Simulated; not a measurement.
# Cd3Nb, revPBE with spin-orbit coupling: a self-consistent calculation at fixed positions

Program: an electronic-structure code (development build), plane waves with its own PAW datasets. The cell is strained, with displaced atoms. It was generated, and needn't be a real material.

## Input

Lengths are in Å, energies in eV and positions fractional. Keys for the starting density, mixing and convergence are left out.

```yaml
crystal:
  lattice:
    - [4.284429, -0.009515, 0.053593]
    - [-0.009515, 4.250418, 0.001231]
    - [0.053593, 0.001231, 4.313325]
  atoms:
    - { symbol: Cd, position: [0.006365, 0.55056, 0.476452] }
    - { symbol: Cd, position: [0.477507, 0.017449, 0.47514] }
    - { symbol: Cd, position: [0.482714, 0.532442, 0.980677] }
    - { symbol: Nb, position: [0.987274, 0.000255, 0.948228], spin: 1, spin_axis: [0.01242, 0.00029, 0.99992] }
kpoints:
  mp_grid: { grid: [4, 4, 4], shift: [0.0, 0.5, 0.5] }
magnetization:
  noncollinear: true
  spin_orbit: true
scf:
  occupations: { method: fermi_dirac }
hamiltonian:
  pseudopotentials: { kind: paw_fr }
  xc: revpbe
basis:
  ecutwfc: 420
```

## Result

- Free energy: -29346.2951 eV per cell, -7336.5738 eV per atom (its zero depends on the PAW datasets)
- Energy extrapolated to zero smearing: -29346.2561 eV per cell
- Valence electrons: 73
- k-points at the start of the run: 64
- Spin: spinor wavefunctions, with every site's spin moment under 0.01 μB

Electrons near each atom are the smooth valence density's integral over a sphere (radii in Å: Cd 1.40, Nb 1.40). The spheres may overlap, only waves up to 11 Å⁻¹ are summed, and the values aren't ionic charges.

| Atom | Electrons |
|---|---|
| Cd 1 | 18.91 |
| Cd 2 | 18.90 |
| Cd 3 | 18.89 |
| Nb 4 | 11.15 |

Long-wave Fourier components of the smooth valence density, as its integral over the cell times exp(-iG·r), in electrons:

| h k l | d, Å | Re | Im |
|---|---|---|---|
| 0 0 1 | 4.312 | -7.20 | 0.02 |
| 1 0 0 | 4.283 | -6.76 | -3.95 |
| 0 1 0 | 4.250 | -5.92 | 6.55 |
| 1 0 1 | 3.078 | -7.52 | 2.15 |
| 0 1 1 | 3.028 | -7.30 | 0.38 |
| 0 1 -1 | 3.026 | -7.41 | -0.36 |
| 1 -1 0 | 3.024 | -6.52 | -2.39 |
| 1 1 0 | 3.010 | -6.01 | 3.56 |
| 1 0 -1 | 3.002 | -6.76 | 0.85 |
| 1 -1 1 | 2.496 | 36.7 | 16.4 |
| 1 1 1 | 2.490 | 39.2 | 2.13 |
| 1 -1 -1 | 2.456 | 39.0 | 3.49 |
| 1 1 -1 | 2.448 | 37.5 | -10.7 |
| 0 0 2 | 2.156 | 32.3 | 11.0 |

This state isn't known to be the ground state.
